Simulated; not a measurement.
# Na2, PBE: a self-consistent calculation at fixed positions

Program: an electronic-structure code (development build), plane waves with its own PAW datasets. The system is an isolated atom, molecule or cluster in a periodic box.

## Input

Lengths are in Å, energies in eV and positions fractional. Keys for the starting density, mixing and convergence are left out.

```yaml
crystal:
  lattice:
    - [10.897496, 0.0, 0.0]
    - [0.0, 10.144379, 0.0]
    - [0.0, 0.0, 11.652948]
  atoms:
    - { symbol: Na, position: [0.065591, 0.40466, 0.767654] }
    - { symbol: Na, position: [0.776463, 0.364307, 0.580497] }
kpoints:
  mp_grid: { grid: [1, 1, 1], shift: [0.0, 0.0, 0.0] }
magnetization:
  spin_polarized: false
scf:
  occupations: { method: fermi_dirac }
  lower_state_search: "off"
hamiltonian:
  pseudopotentials: { kind: paw }
  xc: pbe
basis:
  ecutwfc: 420
```

## Result

- Free energy: -2971.3088 eV per cell, -1485.6544 eV per atom (its zero depends on the PAW datasets)
- Energy extrapolated to zero smearing: -2971.3025 eV per cell
- Valence electrons: 18
- k-points at the start of the run: 1
- Spin: not polarised

Electrons near each atom are the smooth valence density's integral over a sphere (radii in Å: Na 1.40). The spheres may overlap, only waves up to 11 Å⁻¹ are summed, and the values aren't ionic charges.

| Atom | Electrons |
|---|---|
| Na 1 | 8.16 |
| Na 2 | 8.16 |

Long-wave Fourier components of the smooth valence density, as its integral over the cell times exp(-iG·r), in electrons:

| h k l | d, Å | Re | Im |
|---|---|---|---|
| 0 0 1 | 11.653 | -6.67 | 12.9 |
| 1 0 0 | 10.898 | 9.49 | 5.14 |
| 0 1 0 | 10.144 | -12.7 | -11.3 |
| 1 0 1 | 7.959 | -1.34 | 0.91 |
| 1 0 -1 | 7.959 | 0.30 | -15.9 |
| 0 1 1 | 7.651 | 11.8 | -4.56 |
| 0 1 -1 | 7.651 | -3.68 | 14.5 |
| 1 1 0 | 7.425 | -2.95 | -8.11 |
| 1 -1 0 | 7.425 | -11.5 | 2.70 |
| 1 1 1 | 6.262 | -0.52 | -0.07 |
| 1 1 -1 | 6.262 | -9.88 | 10.7 |
| 1 -1 1 | 6.262 | 0.85 | -3.36 |
| 1 -1 -1 | 6.262 | 10.3 | 12.0 |
| 0 0 2 | 5.827 | -3.65 | -5.15 |

This state isn't known to be the ground state.
